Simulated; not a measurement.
# In2B2O6, HSE06: a self-consistent calculation at fixed positions

Program: an electronic-structure code (development build), plane waves with its own PAW datasets. The cell is a known structure type with other elements put in, then strained and with its atoms displaced. It was generated, and needn't be a real material.

## Input

Lengths are in Å, energies in eV and positions fractional. Keys for the starting density, mixing and convergence are left out.

```yaml
crystal:
  lattice:
    - [4.906051, -0.009197, -0.015882]
    - [-2.46099, 4.214164, 0.016169]
    - [-2.471981, 1.417539, 4.990981]
  atoms:
    - { symbol: In, position: [0.007806, 0.004231, 0.99343] }
    - { symbol: In, position: [0.510003, 0.512739, 0.51263] }
    - { symbol: B, position: [0.247308, 0.741749, 0.733812] }
    - { symbol: B, position: [0.77431, 0.239494, 0.267014] }
    - { symbol: O, position: [0.946499, 0.749855, 0.766902] }
    - { symbol: O, position: [0.228708, 0.426382, 0.741538] }
    - { symbol: O, position: [0.547173, 0.038342, 0.760357] }
    - { symbol: O, position: [0.055266, 0.247463, 0.240669] }
    - { symbol: O, position: [0.763409, 0.554515, 0.275581] }
    - { symbol: O, position: [0.462695, 0.946041, 0.264085] }
kpoints:
  mp_grid: { grid: [3, 3, 2], shift: [0, 0, 0] }
magnetization:
  spin_polarized: false
scf:
  occupations: { method: fermi_dirac }
hamiltonian:
  pseudopotentials: { kind: paw }
  xc: hse06
basis:
  ecutwfc: 420
```

## Result

The hybrid ran on the mesh above. Its free energy and density were then corrected to a 5×5×4 mesh, by adding the change that a PBE run showed between the two meshes.

- Free energy: -14922.2015 eV per cell, -1492.2201 eV per atom (its zero depends on the PAW datasets)
- Valence electrons: 68
- k-points at the start of the run: 10
- Spin: not polarised

Electrons near each atom are the smooth valence density's integral over a sphere (radii in Å: In 1.40, B 1.15, O 0.95). The spheres may overlap, only waves up to 11 Å⁻¹ are summed, and the values aren't ionic charges.

| Atom | Electrons |
|---|---|
| In 1 | 11.88 |
| In 2 | 11.81 |
| B 3 | 3.91 |
| B 4 | 4.04 |
| O 5 | 5.85 |
| O 6 | 5.90 |
| O 7 | 5.86 |
| O 8 | 5.88 |
| O 9 | 5.78 |
| O 10 | 5.88 |

Long-wave Fourier components of the smooth valence density, as the integral over the cell of the density times exp(-iG·r), in electrons:

| h k l | d, Å | Re | Im |
|---|---|---|---|
| 0 0 1 | 4.980 | -0.77 | 1.21 |
| 1 -1 -1 | 4.092 | 0.05 | -1.39 |
| 1 0 0 | 4.068 | 1.15 | 0.44 |
| 0 1 0 | 4.048 | 0.54 | 0.43 |
| 1 0 -1 | 3.688 | 11.3 | -1.06 |
| 1 -1 0 | 3.679 | 10.8 | 0.96 |
| 0 1 1 | 3.674 | 12.0 | -1.26 |
| 1 -1 -2 | 2.815 | 16.2 | 0.47 |
| 1 0 1 | 2.795 | 20.1 | -1.17 |
| 0 1 -1 | 2.788 | 19.6 | -0.66 |
| 0 0 2 | 2.490 | -12.1 | 1.93 |
| 2 -1 -1 | 2.453 | 4.10 | -0.85 |
| 1 0 -2 | 2.445 | 1.52 | -0.69 |
| 0 1 2 | 2.441 | -2.01 | 2.39 |

This state isn't known to be the ground state.
